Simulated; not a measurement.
# Ce2Pt4, r2SCAN0: a self-consistent calculation at fixed positions

Program: an electronic-structure code (development build), plane waves with its own PAW datasets. The cell is a known structure type with other elements put in, at an estimated volume. It was generated, and needn't be a real material.

## Input

Lengths are in Å, energies in eV and positions fractional. Keys for the starting density, mixing and convergence are left out.

```yaml
crystal:
  lattice:
    - [0.0, 3.897, 3.897]
    - [3.897, 0.0, 3.897]
    - [3.897, 3.897, 0.0]
  atoms:
    - { symbol: Ce, position: [0.0, 0.0, 0.0] }
    - { symbol: Ce, position: [0.25, 0.25, 0.25] }
    - { symbol: Pt, position: [0.625, 0.625, 0.625] }
    - { symbol: Pt, position: [0.125, 0.625, 0.625] }
    - { symbol: Pt, position: [0.625, 0.625, 0.125] }
    - { symbol: Pt, position: [0.625, 0.125, 0.625] }
kpoints:
  mp_grid: { grid: [2, 2, 2], shift: [0, 0, 0] }
magnetization:
  spin_polarized: false
scf:
  occupations: { method: fermi_dirac }
hamiltonian:
  pseudopotentials: { kind: paw }
  xc: r2scan0
basis:
  ecutwfc: 500
```

## Result

The hybrid ran on the mesh above. Its free energy and density were then corrected to a 4×4×4 mesh, by adding the change that an r2SCAN run showed between the two meshes.

- Free energy: -63315.0281 eV per cell, -10552.5047 eV per atom (its zero depends on the PAW datasets)
- Valence electrons: 96
- Spin: not polarised

Electrons near each atom are the smooth valence density's integral over a sphere (radii in Å: Ce 1.40, Pt 1.40). The spheres may overlap, only waves up to 11 Å⁻¹ are summed, and the values aren't ionic charges.

| Atom | Electrons |
|---|---|
| Ce 1 | 9.20 |
| Ce 2 | 9.20 |
| Pt 3 | 17.06 |
| Pt 4 | 17.07 |
| Pt 5 | 17.06 |
| Pt 6 | 17.07 |

Long-wave Fourier components of the smooth valence density, as its integral over the cell times exp(-iG·r), in electrons:

| h k l | d, Å | Re | Im |
|---|---|---|---|
| 0 1 0 | 4.500 | -12.7 | 12.7 |
| 1 0 0 | 4.500 | -12.7 | 12.7 |
| 0 0 1 | 4.500 | -12.7 | 12.7 |
| 1 1 1 | 4.500 | -12.7 | -12.7 |
| 1 1 0 | 3.897 | 0.00 | -0.03 |
| 0 1 -1 | 2.756 | 7.26 | 0.02 |
| 1 0 -1 | 2.756 | 7.26 | -0.02 |
| 1 2 1 | 2.756 | 7.26 | 0.02 |
| 1 -1 0 | 2.756 | 7.19 | 0.04 |
| 2 1 1 | 2.756 | 7.26 | -0.02 |
| 1 1 2 | 2.756 | 7.31 | 0.00 |
| 1 2 0 | 2.350 | 14.2 | 14.1 |
| 2 1 0 | 2.350 | 14.1 | 14.2 |
| 0 2 1 | 2.350 | 14.2 | 14.2 |

This state isn't known to be the ground state.
